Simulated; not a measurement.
# S4Pb4, a composed functional: a self-consistent calculation at fixed positions

Program: an electronic-structure code (development build), plane waves with its own PAW datasets. The cell is a known structure type with other elements put in, at an estimated volume. It was generated, and needn't be a real material.

## Input

Lengths are in Å, energies in eV and positions fractional. Keys for the starting density, mixing and convergence are left out.

```yaml
crystal:
  lattice:
    - [11.65817, 0.0, 0.0]
    - [0.0, 4.127657, 0.0]
    - [0.0, 0.0, 4.730206]
  atoms:
    - { symbol: S, position: [0.1465, 0.75, 0.4976] }
    - { symbol: S, position: [0.3535, 0.25, 0.9976] }
    - { symbol: S, position: [0.6465, 0.75, 0.0024] }
    - { symbol: S, position: [0.8535, 0.25, 0.5024] }
    - { symbol: Pb, position: [0.37899, 0.75, 0.6113] }
    - { symbol: Pb, position: [0.12101, 0.25, 0.1113] }
    - { symbol: Pb, position: [0.87899, 0.75, 0.8887] }
    - { symbol: Pb, position: [0.62101, 0.25, 0.3887] }
kpoints:
  mp_grid: { grid: [1, 3, 3], shift: [0, 0, 0] }
magnetization:
  spin_polarized: false
scf:
  occupations: { method: fermi_dirac }
hamiltonian:
  pseudopotentials: { kind: paw }
  xc:
    exchange: pbe
    correlation: pbe
    exx: { coeff: 0.182, omega: 0.206 }
basis:
  ecutwfc: 420
```

## Result

The hybrid ran on the mesh above. Its free energy and density were then corrected to a 2×4×4 mesh, by adding the change that a PBE run showed between the two meshes.

- Free energy: -51249.7942 eV per cell, -6406.2243 eV per atom (its zero depends on the PAW datasets)
- Valence electrons: 80
- k-points at the start of the run: 4
- Spin: not polarised

Electrons near each atom are the smooth valence density's integral over a sphere (radii in Å: S 1.32, Pb 1.40). The spheres may overlap, only waves up to 11 Å⁻¹ are summed, and the values aren't ionic charges.

| Atom | Electrons |
|---|---|
| S 1 | 5.24 |
| S 2 | 5.24 |
| S 3 | 5.24 |
| S 4 | 5.24 |
| Pb 5 | 11.86 |
| Pb 6 | 11.86 |
| Pb 7 | 11.86 |
| Pb 8 | 11.86 |

Long-wave Fourier components of the smooth valence density, as its integral over the cell times exp(-iG·r), in electrons:

| h k l | d, Å | Re | Im |
|---|---|---|---|
| 2 0 0 | 5.829 | -2.89 | 0.00 |
| 1 0 1 | 4.383 | 12.1 | 0.00 |
| 1 0 -1 | 4.383 | 12.1 | 0.00 |
| 2 0 1 | 3.673 | -23.0 | 0.00 |
| 2 0 -1 | 3.673 | 23.0 | 0.00 |
| 2 1 0 | 3.369 | -20.9 | 0.00 |
| 2 -1 0 | 3.369 | 20.9 | 0.00 |
| 0 1 1 | 3.110 | -19.5 | 0.00 |
| 0 1 -1 | 3.110 | 19.5 | 0.00 |
| 1 1 1 | 3.005 | -24.3 | 0.00 |
| 1 1 -1 | 3.005 | -24.3 | 0.00 |
| 1 -1 1 | 3.005 | 24.3 | 0.00 |
| 1 -1 -1 | 3.005 | 24.3 | 0.00 |
| 3 0 1 | 3.003 | -4.94 | 0.00 |

This state isn't known to be the ground state.
